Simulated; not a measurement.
# Ti2HoSi2, HSE06: a self-consistent calculation at fixed positions

Program: an electronic-structure code (development build), plane waves with its own PAW datasets. The cell is a known structure type with other elements put in, at an estimated volume. It was generated, and needn't be a real material.

## Input

Lengths are in Å, energies in eV and positions fractional. Keys for the starting density, mixing and convergence are left out.

```yaml
crystal:
  lattice:
    - [0.0, 4.11363005, 0.0]
    - [4.11363005, 0.0, 0.0]
    - [2.05681503, 2.05681503, -4.97594691]
  atoms:
    - { symbol: Ti, position: [0.75, 0.25, 0.5], spin: 1.0 }
    - { symbol: Ti, position: [0.25, 0.75, 0.5], spin: 1.0 }
    - { symbol: Ho, position: [0.0, 0.0, 0.0], spin: 4.0 }
    - { symbol: Si, position: [0.39, 0.39, 0.22], spin: 0.0 }
    - { symbol: Si, position: [0.61, 0.61, 0.78], spin: 0.0 }
kpoints:
  mp_grid: { grid: [3, 3, 2], shift: [0, 0, 0] }
magnetization:
  spin_polarized: true
scf:
  occupations: { method: fermi_dirac }
hamiltonian:
  pseudopotentials: { kind: paw }
  xc: hse06
basis:
  ecutwfc: 420
```

## Result

The hybrid ran on the mesh above. Its free energy and density were then corrected to a 5×5×4 mesh, by adding the change that a PBE run showed between the two meshes.

- Free energy: -17593.2444 eV per cell, -3518.6489 eV per atom (its zero depends on the PAW datasets)
- Valence electrons: 53
- Spin: collinear
- Total spin moment of the cell: about 3.6 μB

Electrons near each atom are the smooth valence density's integral over a sphere (radii in Å: Ti 1.40, Ho 1.40, Si 1.40). The spheres may overlap, only waves up to 11 Å⁻¹ are summed, and the values aren't ionic charges. The spin moments are the program's own, from other spheres that don't overlap.

| Atom | Electrons | Spin moment, μB |
|---|---|---|
| Ti 1 | 11.17 | -0.19 |
| Ti 2 | 11.17 | -0.19 |
| Ho 3 | 18.78 | 4.04 |
| Si 4 | 3.96 | 0.00 |
| Si 5 | 3.96 | 0.00 |

Long-wave Fourier components of the smooth valence density, as its integral over the cell times exp(-iG·r), in electrons:

| h k l | d, Å | Re | Im |
|---|---|---|---|
| 0 0 1 | 4.976 | -1.36 | 0.00 |
| 0 1 0 | 3.802 | 12.6 | 0.00 |
| 0 1 1 | 3.802 | 12.6 | 0.00 |
| 1 0 0 | 3.802 | 12.6 | 0.00 |
| 1 0 1 | 3.802 | 12.6 | 0.00 |
| 1 1 1 | 2.909 | 1.11 | 0.00 |
| 1 -1 0 | 2.909 | 1.10 | 0.00 |
| 0 1 2 | 2.582 | 12.5 | 0.00 |
| 1 0 2 | 2.582 | 12.6 | 0.00 |
| 0 1 -1 | 2.582 | 12.5 | 0.00 |
| 1 0 -1 | 2.582 | 12.6 | 0.00 |
| 1 1 0 | 2.511 | 24.1 | 0.00 |
| 1 1 2 | 2.511 | 24.1 | 0.00 |
| 1 -1 1 | 2.511 | 24.2 | 0.00 |

This state isn't known to be the ground state. A hybrid can settle in a wrong state on a partly filled d or f shell, so these values are doubtful.
